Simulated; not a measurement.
# Rh2LuSi2, a composed functional +U: a self-consistent calculation at fixed positions

Program: an electronic-structure code (development build), plane waves with its own PAW datasets. The cell matches entry 1537999 of the Crystallography Open Database, at 0.985 times its volume per atom.

## Input

Lengths are in Å, energies in eV and positions fractional. Keys for the starting density, mixing and convergence are left out.

```yaml
crystal:
  lattice:
    - [-1.98970736, 1.98970736, 4.90960292]
    - [1.98970736, -1.98970736, 4.90960292]
    - [1.98970736, 1.98970736, -4.90960292]
  atoms:
    - { symbol: Rh, position: [0.75, 0.25, 0.5] }
    - { symbol: Rh, position: [0.25, 0.75, 0.5] }
    - { symbol: Lu, position: [0.0, 0.0, 0.0] }
    - { symbol: Si, position: [0.362, 0.362, 0.0] }
    - { symbol: Si, position: [0.638, 0.638, 0.0] }
kpoints:
  mp_grid: { grid: [5, 5, 6], shift: [0.5, 0.5, 0.5] }
magnetization:
  spin_polarized: false
scf:
  occupations: { method: fermi_dirac, width: 0.0228 }
  lower_state_search: "off"
hamiltonian:
  pseudopotentials: { kind: paw }
  xc: { exchange: { pbe: 0.6, b88: 0.4 }, correlation: lyp }
  hubbard: { projectors: atomic, sites: [{ species: Rh, l: d, u_eff: 2.28 }] }
basis:
  ecutwfc: 420
```

## Result

- Free energy: -28826.1634 eV per cell, -5765.2327 eV per atom (its zero depends on the PAW datasets)
- Energy extrapolated to zero smearing: -28826.1601 eV per cell
- Valence electrons: 67
- k-points at the start of the run: 45
- Spin: not polarised

Electrons near each atom are the smooth valence density's integral over a sphere (radii in Å: Rh 1.40, Lu 1.40, Si 1.40). The spheres may overlap, only waves up to 11 Å⁻¹ are summed, and the values aren't ionic charges.

| Atom | Electrons |
|---|---|
| Rh 1 | 16.96 |
| Rh 2 | 16.96 |
| Lu 3 | 22.84 |
| Si 4 | 4.24 |
| Si 5 | 4.24 |

Eigenvalues of the Hubbard occupation matrices (for one spin):

- Rh 1 4d: 0.87 0.92 0.93 0.93 0.94
- Rh 2 4d: 0.87 0.92 0.93 0.93 0.94

Long-wave Fourier components of the smooth valence density, as its integral over the cell times exp(-iG·r), in electrons:

| h k l | d, Å | Re | Im |
|---|---|---|---|
| 1 1 -1 | 4.910 | -7.99 | 0.00 |
| 0 1 -1 | 3.688 | 16.8 | 0.00 |
| 1 0 0 | 3.688 | 16.8 | 0.00 |
| 0 1 0 | 3.688 | 16.8 | 0.00 |
| 1 0 -1 | 3.688 | 16.8 | 0.00 |
| 0 0 1 | 2.814 | -2.13 | 0.00 |
| 1 -1 0 | 2.814 | -2.14 | 0.00 |
| 1 2 -1 | 2.528 | 16.4 | 0.00 |
| 1 2 -2 | 2.528 | 16.4 | 0.00 |
| 2 1 -1 | 2.528 | 16.4 | 0.00 |
| 2 1 -2 | 2.528 | 16.4 | 0.00 |
| 2 2 -2 | 2.455 | 31.5 | 0.00 |
| 0 2 -1 | 2.441 | 32.3 | 0.00 |
| 1 1 0 | 2.441 | 32.3 | 0.00 |

This state isn't known to be the ground state.
